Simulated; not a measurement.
# CaMgB2O6, r2SCAN: a self-consistent calculation at fixed positions

Program: an electronic-structure code (development build), plane waves with its own PAW datasets. The cell is a known structure type with other elements put in, at an estimated volume. It was generated, and needn't be a real material.

## Input

Lengths are in Å, energies in eV and positions fractional. Keys for the starting density, mixing and convergence are left out.

```yaml
crystal:
  lattice:
    - [4.749873, 0.0, 0.0]
    - [-2.374936, 4.113513, 0.0]
    - [-2.374936, 1.371168, 5.270719]
  atoms:
    - { symbol: Ca, position: [0.0, 0.0, 0.0] }
    - { symbol: Mg, position: [0.5, 0.5, 0.5] }
    - { symbol: B, position: [0.24289, 0.75711, 0.72867] }
    - { symbol: B, position: [0.75711, 0.24289, 0.27133] }
    - { symbol: O, position: [0.49193, 0.72067, 0.73179] }
    - { symbol: O, position: [0.27933, 0.03947, 0.73179] }
    - { symbol: O, position: [0.96053, 0.50807, 0.73179] }
    - { symbol: O, position: [0.50807, 0.27933, 0.26821] }
    - { symbol: O, position: [0.72067, 0.96053, 0.26821] }
    - { symbol: O, position: [0.03947, 0.49193, 0.26821] }
kpoints:
  mp_grid: { grid: [5, 5, 4], shift: [0.5, 0.5, 0.5] }
magnetization:
  spin_polarized: false
scf:
  occupations: { method: fermi_dirac, width: 0.0273 }
  lower_state_search: "off"
hamiltonian:
  pseudopotentials: { kind: paw }
  xc: r2scan
basis:
  ecutwfc: 500
```

## Result

- Free energy: -7479.6811 eV per cell, -747.9681 eV per atom (its zero depends on the PAW datasets)
- Energy extrapolated to zero smearing: -7479.6685 eV per cell
- Valence electrons: 62
- k-points at the start of the run: 50
- Spin: not polarised

Electrons near each atom are the smooth valence density's integral over a sphere (radii in Å: Ca 1.40, Mg 1.40, B 1.15, O 0.95). The spheres may overlap, only waves up to 11 Å⁻¹ are summed, and the values aren't ionic charges.

| Atom | Electrons |
|---|---|
| Ca 1 | 8.54 |
| Mg 2 | 9.69 |
| B 3 | 6.90 |
| B 4 | 6.90 |
| O 5 | 5.94 |
| O 6 | 5.94 |
| O 7 | 5.94 |
| O 8 | 5.94 |
| O 9 | 5.94 |
| O 10 | 5.94 |

Long-wave Fourier components of the smooth valence density, as its integral over the cell times exp(-iG·r), in electrons:

| h k l | d, Å | Re | Im |
|---|---|---|---|
| 0 0 1 | 5.271 | -5.08 | 0.00 |
| 0 1 0 | 3.981 | -3.12 | 0.00 |
| 1 -1 -1 | 3.981 | -3.12 | 0.00 |
| 1 0 0 | 3.981 | -3.12 | 0.00 |
| 0 1 1 | 3.649 | 3.48 | 0.00 |
| 1 -1 0 | 3.649 | 3.48 | 0.00 |
| 1 0 -1 | 3.649 | 3.48 | 0.00 |
| 0 1 -1 | 2.850 | 21.6 | 0.00 |
| 1 -1 -2 | 2.850 | 21.6 | 0.00 |
| 1 0 1 | 2.850 | 21.6 | 0.00 |
| 0 0 2 | 2.635 | -14.2 | 0.00 |
| 0 1 2 | 2.507 | 1.68 | 0.00 |
| 1 0 -2 | 2.507 | 1.68 | 0.00 |
| 1 -1 1 | 2.507 | 1.68 | 0.00 |

This state isn't known to be the ground state.
